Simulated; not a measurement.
# LuFeO4, PBE: a self-consistent calculation at fixed positions

Program: an electronic-structure code (development build), plane waves with its own PAW datasets. The cell is a crystal's, with a point defect. It was generated, and needn't be a real material.

## Input

Lengths are in Å, energies in eV and positions fractional. Keys for the starting density, mixing and convergence are left out.

```yaml
crystal:
  lattice:
    - [3.510479, 0.061521, 0.044432]
    - [-1.701961, 2.963678, -0.058063]
    - [0.073303, -2.097668, 8.32609]
  atoms:
    - { symbol: Lu, position: [0.028953, 0.973837, 0.996026] }
    - { symbol: Fe, position: [0.842305, 0.580516, 0.366718] }
    - { symbol: O, position: [0.165246, 0.281766, 0.383049] }
    - { symbol: O, position: [0.92378, 0.774572, 0.629603] }
    - { symbol: O, position: [0.315928, 0.594268, 0.870509] }
    - { symbol: O, position: [0.732355, 0.400921, 0.123868] }
kpoints:
  mp_grid: { grid: [6, 6, 2], shift: [0.5, 0.5, 0.0] }
magnetization:
  spin_polarized: false
scf:
  occupations: { method: fermi_dirac }
  lower_state_search: "off"
hamiltonian:
  pseudopotentials: { kind: paw }
  xc: pbe
basis:
  ecutwfc: 420
```

## Result

- Free energy: -21479.7294 eV per cell, -3579.9549 eV per atom (its zero depends on the PAW datasets)
- Energy extrapolated to zero smearing: -21479.5631 eV per cell
- Valence electrons: 65
- k-points at the start of the run: 36
- Spin: not polarised

Electrons near each atom are the smooth valence density's integral over a sphere (radii in Å: Lu 1.40, Fe 1.40, O 0.95). The spheres may overlap, only waves up to 11 Å⁻¹ are summed, and the values aren't ionic charges.

| Atom | Electrons |
|---|---|
| Lu 1 | 23.03 |
| Fe 2 | 15.65 |
| O 3 | 5.52 |
| O 4 | 5.17 |
| O 5 | 5.57 |
| O 6 | 5.67 |

Long-wave Fourier components of the smooth valence density, as its integral over the cell times exp(-iG·r), in electrons:

| h k l | d, Å | Re | Im |
|---|---|---|---|
| 0 0 1 | 8.298 | 13.2 | -10.0 |
| 0 0 2 | 4.149 | 18.6 | 13.8 |
| 1 0 0 | 3.055 | 27.1 | 4.87 |
| 0 1 -1 | 2.980 | 24.2 | -9.31 |
| 1 0 -1 | 2.978 | -2.35 | -3.65 |
| 1 -1 0 | 2.947 | 17.9 | -16.9 |
| 1 -1 1 | 2.921 | 0.69 | 3.69 |
| 0 1 0 | 2.893 | -0.51 | 7.88 |
| 1 0 1 | 2.768 | 15.4 | -11.0 |
| 0 0 3 | 2.766 | 24.5 | -6.11 |
| 0 1 -2 | 2.723 | 19.1 | 11.3 |
| 1 -1 -1 | 2.652 | 18.7 | 0.54 |
| 1 0 -2 | 2.604 | 10.5 | -7.82 |
| 1 -1 2 | 2.597 | 12.4 | -2.17 |

This state isn't known to be the ground state.
